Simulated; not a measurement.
# TmH2, r2SCAN: a self-consistent calculation at fixed positions

Program: an electronic-structure code (development build), plane waves with its own PAW datasets. The cell is a known structure type with other elements put in, then strained and with its atoms displaced. It was generated, and needn't be a real material.

## Input

Lengths are in Å, energies in eV and positions fractional. Keys for the starting density, mixing and convergence are left out.

```yaml
crystal:
  lattice:
    - [0.008355, 2.493143, 2.46376]
    - [2.477707, 0.003273, 2.468843]
    - [2.457297, 2.477816, 0.023682]
  atoms:
    - { symbol: Tm, position: [0.983925, 0.984777, 0.982318] }
    - { symbol: H, position: [0.29421, 0.258438, 0.240984] }
    - { symbol: H, position: [0.816176, 0.755712, 0.682422] }
kpoints:
  mp_grid: { grid: [6, 6, 6], shift: [0.5, 0.5, 0.0] }
magnetization:
  spin_polarized: false
scf:
  occupations: { method: fermi_dirac }
  lower_state_search: standard
hamiltonian:
  pseudopotentials: { kind: paw }
  xc: r2scan
basis:
  ecutwfc: 500
```

## Result

- Free energy: -12955.5479 eV per cell, -4318.5160 eV per atom (its zero depends on the PAW datasets)
- Energy extrapolated to zero smearing: -12955.4118 eV per cell
- Valence electrons: 25
- k-points at the start of the run: 108
- Spin: not polarised

Electrons near each atom are the smooth valence density's integral over a sphere (radii in Å: Tm 1.40, H 0.66). The spheres may overlap, only waves up to 11 Å⁻¹ are summed, and the values aren't ionic charges.

| Atom | Electrons |
|---|---|
| Tm 1 | 21.07 |
| H 2 | 0.75 |
| H 3 | 0.75 |

Long-wave Fourier components of the smooth valence density, as its integral over the cell times exp(-iG·r), in electrons:

| h k l | d, Å | Re | Im |
|---|---|---|---|
| 1 1 1 | 2.862 | 14.8 | 4.61 |
| 0 1 0 | 2.857 | 15.3 | 1.46 |
| 1 0 0 | 2.849 | 15.3 | 1.49 |
| 0 0 1 | 2.826 | 14.9 | 1.63 |
| 1 0 1 | 2.484 | 12.3 | 3.10 |
| 0 1 1 | 2.463 | 12.3 | 2.59 |
| 1 1 0 | 2.454 | 12.3 | 3.25 |
| 1 -1 0 | 1.753 | 10.9 | -0.19 |
| 2 1 1 | 1.752 | 9.99 | 3.62 |
| 1 2 1 | 1.749 | 10.1 | 3.80 |
| 1 1 2 | 1.745 | 9.95 | 4.16 |
| 0 1 -1 | 1.739 | 10.8 | -0.38 |
| 1 0 -1 | 1.728 | 10.6 | -0.53 |
| 2 0 1 | 1.498 | 7.75 | 2.48 |

This state isn't known to be the ground state.
